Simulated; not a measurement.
# Cd2C2O6, a composed functional: a self-consistent calculation at fixed positions

Program: an electronic-structure code (development build), plane waves with its own PAW datasets. The cell matches entry 9010203 of the Crystallography Open Database, at 0.969 times its volume per atom.

## Input

Lengths are in Å, energies in eV and positions fractional. Keys for the starting density, mixing and convergence are left out.

```yaml
crystal:
  lattice:
    - [2.43483855, 1.405751, 5.37594261]
    - [-2.43483855, 1.405751, 5.37594261]
    - [0.0, -2.81151189, 5.37594261]
  atoms:
    - { symbol: Cd, position: [0.0, 0.0, 0.0] }
    - { symbol: Cd, position: [0.5, 0.5, 0.5] }
    - { symbol: C, position: [0.25, 0.25, 0.25] }
    - { symbol: C, position: [0.75, 0.75, 0.75] }
    - { symbol: O, position: [0.51, 0.99, 0.25] }
    - { symbol: O, position: [0.25, 0.51, 0.99] }
    - { symbol: O, position: [0.99, 0.25, 0.51] }
    - { symbol: O, position: [0.49, 0.01, 0.75] }
    - { symbol: O, position: [0.75, 0.49, 0.01] }
    - { symbol: O, position: [0.01, 0.75, 0.49] }
kpoints:
  mp_grid: { grid: [5, 5, 5], shift: [0.5, 0.5, 0.5] }
magnetization:
  spin_polarized: false
scf:
  occupations: { method: fermi_dirac }
  lower_state_search: "off"
hamiltonian:
  pseudopotentials: { kind: paw }
  xc: { exchange: r2scan, correlation: pbe }
basis:
  ecutwfc: 500
```

## Result

- Free energy: -20450.4627 eV per cell, -2045.0463 eV per atom (its zero depends on the PAW datasets)
- Energy extrapolated to zero smearing: -20450.4627 eV per cell
- Valence electrons: 84
- k-points at the start of the run: 19
- Spin: not polarised

Electrons near each atom are the smooth valence density's integral over a sphere (radii in Å: Cd 1.40, C 1.06, O 0.95). The spheres may overlap, only waves up to 11 Å⁻¹ are summed, and the values aren't ionic charges.

| Atom | Electrons |
|---|---|
| Cd 1 | 18.66 |
| Cd 2 | 18.66 |
| C 3 | 6.19 |
| C 4 | 6.19 |
| O 5 | 6.05 |
| O 6 | 6.05 |
| O 7 | 6.05 |
| O 8 | 6.05 |
| O 9 | 6.05 |
| O 10 | 6.05 |

Long-wave Fourier components of the smooth valence density, as its integral over the cell times exp(-iG·r), in electrons:

| h k l | d, Å | Re | Im |
|---|---|---|---|
| 0 1 1 | 3.737 | 16.7 | 0.00 |
| 1 0 1 | 3.737 | 16.7 | 0.00 |
| 1 1 0 | 3.737 | 16.7 | 0.00 |
| 1 1 2 | 2.914 | 37.9 | 0.00 |
| 1 2 1 | 2.914 | 37.9 | 0.00 |
| 2 1 1 | 2.914 | 37.9 | 0.00 |
| 2 2 2 | 2.688 | -3.66 | 0.00 |
| 1 -1 0 | 2.435 | 17.4 | 0.00 |
| 0 1 -1 | 2.435 | 17.4 | 0.00 |
| 1 0 -1 | 2.435 | 17.4 | 0.00 |
| 0 1 2 | 2.218 | -14.8 | 0.00 |
| 0 2 1 | 2.218 | 14.8 | 0.00 |
| 1 0 2 | 2.218 | 14.8 | 0.00 |
| 1 2 0 | 2.218 | -14.8 | 0.00 |

This state isn't known to be the ground state.
